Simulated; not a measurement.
# Ba12O12, LDA +U: a self-consistent calculation at fixed positions

Program: an electronic-structure code (development build), plane waves with its own PAW datasets. The cell is a crystal's, with a point defect. It was generated, and needn't be a real material.

## Input

Lengths are in Å, energies in eV and positions fractional. Keys for the starting density, mixing and convergence are left out.

```yaml
crystal:
  lattice:
    - [0.0, 5.52474415, 5.52474415]
    - [5.52474415, 0.0, 5.52474415]
    - [8.28711622, 8.28711622, 0.0]
  atoms:
    - { symbol: Ba, position: [0.0, 0.0, 0.0] }
    - { symbol: Ba, position: [0.0, 0.0, 0.333333333] }
    - { symbol: Ba, position: [0.006870528, 0.006870528, 0.662086315] }
    - { symbol: Ba, position: [0.006870528, 0.493129472, 0.004580352] }
    - { symbol: Ba, position: [0.0, 0.5, 0.333333333] }
    - { symbol: Ba, position: [0.006870528, 0.493129472, 0.662086315] }
    - { symbol: Ba, position: [0.493129472, 0.006870528, 0.004580352] }
    - { symbol: Ba, position: [0.5, 0.0, 0.333333333] }
    - { symbol: Ba, position: [0.493129472, 0.006870528, 0.662086315] }
    - { symbol: Ba, position: [0.493129472, 0.493129472, 0.004580352] }
    - { symbol: Ba, position: [0.5, 0.5, 0.333333333] }
    - { symbol: Ba, position: [0.5, 0.5, 0.666666667] }
    - { symbol: O, position: [0.25, 0.25, 0.166666667] }
    - { symbol: O, position: [0.25, 0.25, 0.5] }
    - { symbol: O, position: [0.25, 0.25, 0.833333333] }
    - { symbol: O, position: [0.25, 0.75, 0.166666667] }
    - { symbol: O, position: [0.25, 0.75, 0.5] }
    - { symbol: O, position: [0.25, 0.75, 0.833333333] }
    - { symbol: O, position: [0.75, 0.25, 0.166666667] }
    - { symbol: O, position: [0.75, 0.25, 0.5] }
    - { symbol: O, position: [0.75, 0.25, 0.833333333] }
    - { symbol: O, position: [0.75, 0.75, 0.166666667] }
    - { symbol: O, position: [0.75, 0.75, 0.5] }
    - { symbol: O, position: [0.75, 0.75, 0.833333333], spin: 1.0 }
kpoints:
  mp_grid: { grid: [3, 3, 2], shift: [0.0, 0.0, 0.5] }
magnetization:
  spin_polarized: true
scf:
  occupations: { method: fermi_dirac, width: 0.0733 }
hamiltonian:
  pseudopotentials: { kind: paw }
  xc: lda
  hubbard:
    projectors: all-electron-ortho-atomic
    sites: [{ species: O, l: p, u_eff: 5.98 }]
basis:
  ecutwfc: 420
total_charge: 1
```

## Result

- Free energy: -76040.9338 eV per cell, -3168.3722 eV per atom (its zero depends on the PAW datasets)
- Energy extrapolated to zero smearing: -76040.9337 eV per cell
- Valence electrons: 191
- k-points at the start of the run: 6
- Spin: collinear
- Total spin moment of the cell: about 0.9 μB

Electrons near each atom are the smooth valence density's integral over a sphere (radii in Å: Ba 1.40, O 0.95). The spheres may overlap, only waves up to 11 Å⁻¹ are summed, and the values aren't ionic charges. The spin moments are the program's own, from other spheres that don't overlap.

| Atom | Electrons | Spin moment, μB |
|---|---|---|
| Ba 1 | 7.38 | 0.00 |
| Ba 2 | 7.37 | 0.00 |
| Ba 3 | 7.38 | 0.00 |
| Ba 4 | 7.37 | 0.01 |
| Ba 5 | 7.37 | 0.00 |
| Ba 6 | 7.37 | 0.01 |
| Ba 7 | 7.37 | 0.01 |
| Ba 8 | 7.37 | 0.00 |
| Ba 9 | 7.37 | 0.01 |
| Ba 10 | 7.38 | 0.00 |
| Ba 11 | 7.37 | 0.00 |
| Ba 12 | 7.38 | 0.00 |
| O 13 | 5.65 | 0.02 |
| O 14 | 5.65 | 0.02 |
| O 15 | 5.63 | 0.00 |
| O 16 | 5.63 | 0.00 |
| O 17 | 5.63 | 0.00 |
| O 18 | 5.63 | 0.00 |
| O 19 | 5.63 | 0.00 |
| O 20 | 5.63 | 0.00 |
| O 21 | 5.63 | 0.00 |
| O 22 | 5.63 | 0.00 |
| O 23 | 5.63 | 0.00 |
| O 24 | 5.41 | 0.90 |

Long-wave Fourier components of the smooth valence density, as its integral over the cell times exp(-iG·r), in electrons:

| h k l | d, Å | Re | Im |
|---|---|---|---|
| 0 0 1 | 9.569 | -0.78 | -1.34 |
| 1 1 1 | 6.766 | 0.91 | 1.58 |
| 0 1 0 | 6.379 | 0.00 | -2.17 |
| 1 0 0 | 6.379 | 0.00 | -2.17 |
| 0 1 1 | 6.379 | 0.92 | -0.53 |
| 1 0 1 | 6.379 | 0.92 | -0.53 |
| 1 1 0 | 5.525 | 0.46 | 0.00 |
| 1 1 2 | 5.525 | -1.00 | 1.73 |
| 0 0 2 | 4.785 | 1.06 | -1.84 |
| 1 0 -1 | 4.642 | -1.06 | -0.61 |
| 0 1 -1 | 4.642 | -1.06 | -0.61 |
| 0 1 2 | 4.642 | -0.05 | -0.03 |
| 1 0 2 | 4.642 | -0.05 | -0.03 |
| 1 -1 0 | 3.907 | -0.10 | 0.00 |

This state isn't known to be the ground state.
